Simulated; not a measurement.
# O4CaGeK2, revPBE: a self-consistent calculation at fixed positions

Program: an electronic-structure code (development build), plane waves with its own PAW datasets. The cell is a known structure type with other elements put in, then strained and with its atoms displaced. It was generated, and needn't be a real material.

## Input

Lengths are in Å, energies in eV and positions fractional. Keys for the starting density, mixing and convergence are left out.

```yaml
crystal:
  lattice:
    - [-2.974277, 2.804338, 3.736739]
    - [2.963608, -3.011158, 3.889645]
    - [3.071609, 3.108491, -3.897962]
  atoms:
    - { symbol: O, position: [0.332429, 0.36427, 0.384048] }
    - { symbol: O, position: [0.64033, 0.054793, 0.995405] }
    - { symbol: O, position: [0.924493, 0.939113, 0.582878] }
    - { symbol: O, position: [0.065066, 0.666917, 0.007412] }
    - { symbol: Ca, position: [0.501925, 0.501043, 0.999326] }
    - { symbol: Ge, position: [0.99024, 0.997981, 0.986008] }
    - { symbol: K, position: [0.744761, 0.244909, 0.488388] }
    - { symbol: K, position: [0.243049, 0.749952, 0.490348] }
kpoints:
  mp_grid: { grid: [4, 4, 4], shift: [0.5, 0.5, 0.0] }
magnetization:
  spin_polarized: false
scf:
  occupations: { method: fermi_dirac }
  lower_state_search: "off"
hamiltonian:
  pseudopotentials: { kind: paw }
  xc: revpbe
basis:
  ecutwfc: 420
```

## Result

- Free energy: -11476.1077 eV per cell, -1434.5135 eV per atom (its zero depends on the PAW datasets)
- Energy extrapolated to zero smearing: -11476.1076 eV per cell
- Valence electrons: 66
- k-points at the start of the run: 32
- Spin: not polarised

Electrons near each atom are the smooth valence density's integral over a sphere (radii in Å: O 0.95, Ca 1.40, Ge 1.40, K 1.40). The spheres may overlap, only waves up to 11 Å⁻¹ are summed, and the values aren't ionic charges.

| Atom | Electrons |
|---|---|
| O 1 | 5.58 |
| O 2 | 5.59 |
| O 3 | 5.58 |
| O 4 | 5.58 |
| Ca 5 | 8.21 |
| Ge 6 | 12.96 |
| K 7 | 8.17 |
| K 8 | 8.26 |

Long-wave Fourier components of the smooth valence density, as its integral over the cell times exp(-iG·r), in electrons:

| h k l | d, Å | Re | Im |
|---|---|---|---|
| 0 1 -1 | 4.794 | 8.28 | -1.83 |
| 1 0 -1 | 4.733 | 8.04 | -0.67 |
| 0 1 0 | 4.726 | 8.34 | 1.04 |
| 1 0 0 | 4.548 | 7.92 | 0.57 |
| 0 0 1 | 4.290 | 6.93 | -0.91 |
| 1 -1 0 | 4.153 | 6.52 | 1.30 |
| 1 1 -1 | 3.809 | -0.54 | 0.03 |
| 1 -1 -1 | 3.016 | 10.3 | -1.61 |
| 1 -1 1 | 2.952 | 10.4 | 0.11 |
| 1 1 -2 | 2.907 | 25.1 | 13.0 |
| 0 2 -1 | 2.861 | 22.0 | -15.8 |
| 1 1 0 | 2.793 | 23.4 | 16.8 |
| 2 0 -1 | 2.756 | 24.6 | -15.4 |
| 1 0 -2 | 2.585 | 1.81 | 6.80 |

This state isn't known to be the ground state.
